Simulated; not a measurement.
# Hf2Te2Ge2, r2SCAN with spin-orbit coupling: a self-consistent calculation at fixed positions

Program: an electronic-structure code (development build), plane waves with its own PAW datasets. The cell matches entry 1538440 of the Crystallography Open Database, at 1.047 times its volume per atom.

## Input

Lengths are in Å, energies in eV and positions fractional. Keys for the starting density, mixing and convergence are left out.

```yaml
crystal:
  lattice:
    - [3.929997, 0.0, 0.0]
    - [0.0, 3.929997, 0.0]
    - [0.0, 0.0, 8.631777]
  atoms:
    - { symbol: Hf, position: [0.0, 0.5, 0.241] }
    - { symbol: Hf, position: [0.5, 0.0, 0.759] }
    - { symbol: Te, position: [0.0, 0.5, 0.62] }
    - { symbol: Te, position: [0.5, 0.0, 0.38] }
    - { symbol: Ge, position: [0.0, 0.0, 0.0] }
    - { symbol: Ge, position: [0.5, 0.5, 0.0] }
kpoints:
  mp_grid: { grid: [5, 5, 2], shift: [0.0, 0.0, 0.5] }
magnetization:
  noncollinear: true
  spin_orbit: true
scf:
  occupations: { method: fermi_dirac }
hamiltonian:
  pseudopotentials: { kind: paw_fr }
  xc: r2scan
basis:
  ecutwfc: 500
```

## Result

- Free energy: -53986.5295 eV per cell, -8997.7549 eV per atom (its zero depends on the PAW datasets)
- Energy extrapolated to zero smearing: -53986.5003 eV per cell
- Valence electrons: 112
- k-points at the start of the run: 6
- Spin: spinor wavefunctions, with every site's spin moment under 0.01 μB

Electrons near each atom are the smooth valence density's integral over a sphere (radii in Å: Hf 1.40, Te 1.40, Ge 1.40). The spheres may overlap, only waves up to 11 Å⁻¹ are summed, and the values aren't ionic charges.

| Atom | Electrons |
|---|---|
| Hf 1 | 23.83 |
| Hf 2 | 23.83 |
| Te 3 | 14.23 |
| Te 4 | 14.23 |
| Ge 5 | 13.03 |
| Ge 6 | 13.03 |

Long-wave Fourier components of the smooth valence density, as its integral over the cell times exp(-iG·r), in electrons:

| h k l | d, Å | Re | Im |
|---|---|---|---|
| 0 0 1 | 8.632 | 7.70 | 0.00 |
| 0 0 2 | 4.316 | -17.0 | 0.00 |
| 0 1 1 | 3.577 | 0.00 | 23.6 |
| 0 1 -1 | 3.577 | 0.00 | -23.6 |
| 1 0 1 | 3.577 | 0.00 | -23.6 |
| 1 0 -1 | 3.577 | 0.00 | 23.6 |
| 0 1 2 | 2.906 | 0.00 | 22.2 |
| 0 1 -2 | 2.906 | 0.00 | -22.2 |
| 1 0 2 | 2.906 | 0.00 | -22.2 |
| 1 0 -2 | 2.906 | 0.00 | 22.2 |
| 0 0 3 | 2.877 | 24.5 | 0.00 |
| 1 1 0 | 2.779 | -31.9 | 0.00 |
| 1 -1 0 | 2.779 | -31.9 | 0.00 |
| 1 1 1 | 2.645 | 28.3 | 0.00 |

This state isn't known to be the ground state.
